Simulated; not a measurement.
# Ru2Sn8Mg2, PBE: a self-consistent calculation at fixed positions

Program: an electronic-structure code (development build), plane waves with its own PAW datasets. The cell matches entry 1534610 of the Crystallography Open Database, at 1.010 times its volume per atom.

## Input

Lengths are in Å, energies in eV and positions fractional. Keys for the starting density, mixing and convergence are left out.

```yaml
crystal:
  lattice:
    - [0.0, 6.770374, 0.0]
    - [6.770374, 0.0, 0.0]
    - [3.385187, 3.385187, -5.609868]
  atoms:
    - { symbol: Ru, position: [0.25, 0.25, 0.5] }
    - { symbol: Ru, position: [0.75, 0.75, 0.5] }
    - { symbol: Sn, position: [0.70555, 0.51527, 0.27918] }
    - { symbol: Sn, position: [0.51527, 0.01527, 0.27918] }
    - { symbol: Sn, position: [0.01527, 0.20555, 0.27918] }
    - { symbol: Sn, position: [0.20555, 0.70555, 0.27918] }
    - { symbol: Sn, position: [0.79445, 0.29445, 0.72082] }
    - { symbol: Sn, position: [0.98473, 0.79445, 0.72082] }
    - { symbol: Sn, position: [0.48473, 0.98473, 0.72082] }
    - { symbol: Sn, position: [0.29445, 0.48473, 0.72082] }
    - { symbol: Mg, position: [0.0, 0.0, 0.0] }
    - { symbol: Mg, position: [0.5, 0.5, 0.0] }
kpoints:
  mp_grid: { grid: [3, 3, 3], shift: [0.0, 0.0, 0.5] }
magnetization:
  spin_polarized: false
scf:
  occupations: { method: fermi_dirac }
  lower_state_search: "off"
hamiltonian:
  pseudopotentials: { kind: paw }
  xc: pbe
basis:
  ecutwfc: 420
```

## Result

- Free energy: -63800.9007 eV per cell, -5316.7417 eV per atom (its zero depends on the PAW datasets)
- Energy extrapolated to zero smearing: -63800.8612 eV per cell
- Valence electrons: 164
- k-points at the start of the run: 6
- Spin: not polarised

Electrons near each atom are the smooth valence density's integral over a sphere (radii in Å: Ru 1.40, Sn 1.40, Mg 1.40). The spheres may overlap, only waves up to 11 Å⁻¹ are summed, and the values aren't ionic charges.

| Atom | Electrons |
|---|---|
| Ru 1 | 15.15 |
| Ru 2 | 15.15 |
| Sn 3 | 12.31 |
| Sn 4 | 12.31 |
| Sn 5 | 12.31 |
| Sn 6 | 12.31 |
| Sn 7 | 12.31 |
| Sn 8 | 12.31 |
| Sn 9 | 12.31 |
| Sn 10 | 12.31 |
| Mg 11 | 9.07 |
| Mg 12 | 9.07 |

Long-wave Fourier components of the smooth valence density, as the integral over the cell of the density times exp(-iG·r), in electrons:

| h k l | d, Å | Re | Im |
|---|---|---|---|
| 0 0 1 | 5.610 | -27.0 | 0.00 |
| 1 1 1 | 4.787 | 15.1 | 0.00 |
| 1 -1 0 | 4.787 | 15.1 | 0.00 |
| 1 1 0 | 3.642 | -2.92 | 0.00 |
| 1 1 2 | 3.642 | -2.92 | 0.00 |
| 1 -1 1 | 3.642 | -2.92 | 0.00 |
| 1 -1 -1 | 3.642 | -2.92 | 0.00 |
| 0 2 1 | 3.385 | 10.2 | 0.00 |
| 2 0 1 | 3.385 | 10.2 | 0.00 |
| 1 2 1 | 2.923 | 31.4 | 0.00 |
| 1 2 2 | 2.923 | 31.4 | 0.00 |
| 1 -2 0 | 2.923 | -31.4 | 0.00 |
| 1 -2 -1 | 2.923 | -31.4 | 0.00 |
| 2 1 1 | 2.923 | -31.4 | 0.00 |

This state isn't known to be the ground state.
